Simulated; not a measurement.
# Cs2Ge14, a composed functional: a self-consistent calculation at fixed positions

Program: an electronic-structure code (development build), plane waves with its own PAW datasets. The cell is a known structure type with other elements put in, then strained and with its atoms displaced. It was generated, and needn't be a real material.

## Input

Lengths are in Å, energies in eV and positions fractional. Keys for the starting density, mixing and convergence are left out.

```yaml
crystal:
  lattice:
    - [6.780586, 0.010447, 0.070778]
    - [-3.381245, 5.65294, 0.011834]
    - [-3.285195, 1.959474, 9.693162]
  atoms:
    - { symbol: Cs, position: [0.211856, 0.831945, 0.588608] }
    - { symbol: Cs, position: [0.800862, 0.180361, 0.432906] }
    - { symbol: Ge, position: [0.154594, 0.817992, 0.939748] }
    - { symbol: Ge, position: [0.159505, 0.359927, 0.95706] }
    - { symbol: Ge, position: [0.590399, 0.829996, 0.93815] }
    - { symbol: Ge, position: [0.82253, 0.201607, 0.039294] }
    - { symbol: Ge, position: [0.410976, 0.154055, 0.091205] }
    - { symbol: Ge, position: [0.789831, 0.571728, 0.057556] }
    - { symbol: Ge, position: [0.471758, 0.585991, 0.335203] }
    - { symbol: Ge, position: [0.563319, 0.490698, 0.618485] }
    - { symbol: Ge, position: [0.226389, 0.763425, 0.224997] }
    - { symbol: Ge, position: [0.186359, 0.244538, 0.226961] }
    - { symbol: Ge, position: [0.752598, 0.781604, 0.230332] }
    - { symbol: Ge, position: [0.798374, 0.19411, 0.758492] }
    - { symbol: Ge, position: [0.20245, 0.198637, 0.770073] }
    - { symbol: Ge, position: [0.838703, 0.871899, 0.749884] }
kpoints:
  mp_grid: { grid: [3, 3, 2], shift: [0.5, 0.0, 0.5] }
magnetization:
  spin_polarized: false
scf:
  occupations: { method: fermi_dirac }
  lower_state_search: "off"
hamiltonian:
  pseudopotentials: { kind: paw }
  xc: { exchange: rpbe, correlation: none }
basis:
  ecutwfc: 420
```

## Result

- Free energy: -70802.0231 eV per cell, -4425.1264 eV per atom (its zero depends on the PAW datasets)
- Energy extrapolated to zero smearing: -70801.9150 eV per cell
- Valence electrons: 214
- k-points at the start of the run: 9
- Spin: not polarised

Electrons near each atom are the smooth valence density's integral over a sphere (radii in Å: Cs 1.40, Ge 1.40). The spheres may overlap, only waves up to 11 Å⁻¹ are summed, and the values aren't ionic charges.

| Atom | Electrons |
|---|---|
| Cs 1 | 6.69 |
| Cs 2 | 6.73 |
| Ge 3 | 13.03 |
| Ge 4 | 13.18 |
| Ge 5 | 12.99 |
| Ge 6 | 13.19 |
| Ge 7 | 13.10 |
| Ge 8 | 13.02 |
| Ge 9 | 13.43 |
| Ge 10 | 12.68 |
| Ge 11 | 13.01 |
| Ge 12 | 12.98 |
| Ge 13 | 13.17 |
| Ge 14 | 13.09 |
| Ge 15 | 13.13 |
| Ge 16 | 13.27 |

Long-wave Fourier components of the smooth valence density, as its integral over the cell times exp(-iG·r), in electrons:

| h k l | d, Å | Re | Im |
|---|---|---|---|
| 0 0 1 | 9.710 | 51.9 | -2.92 |
| 1 0 0 | 5.739 | 1.87 | 4.28 |
| 1 -1 -1 | 5.686 | -6.89 | -2.62 |
| 0 1 0 | 5.537 | 6.16 | -0.98 |
| 1 -1 0 | 5.413 | 28.6 | 13.7 |
| 1 0 -1 | 5.358 | 29.2 | -15.8 |
| 0 1 1 | 5.303 | 27.0 | 8.95 |
| 0 0 2 | 4.855 | -16.6 | -9.69 |
| 1 0 1 | 4.608 | 1.71 | 10.4 |
| 1 -1 -2 | 4.520 | 0.35 | -10.2 |
| 0 1 -1 | 4.433 | -2.33 | -20.3 |
| 1 -1 1 | 4.133 | -15.6 | 2.21 |
| 0 1 2 | 4.093 | -25.2 | 0.69 |
| 1 0 -2 | 4.065 | -17.1 | 0.69 |

This state isn't known to be the ground state.
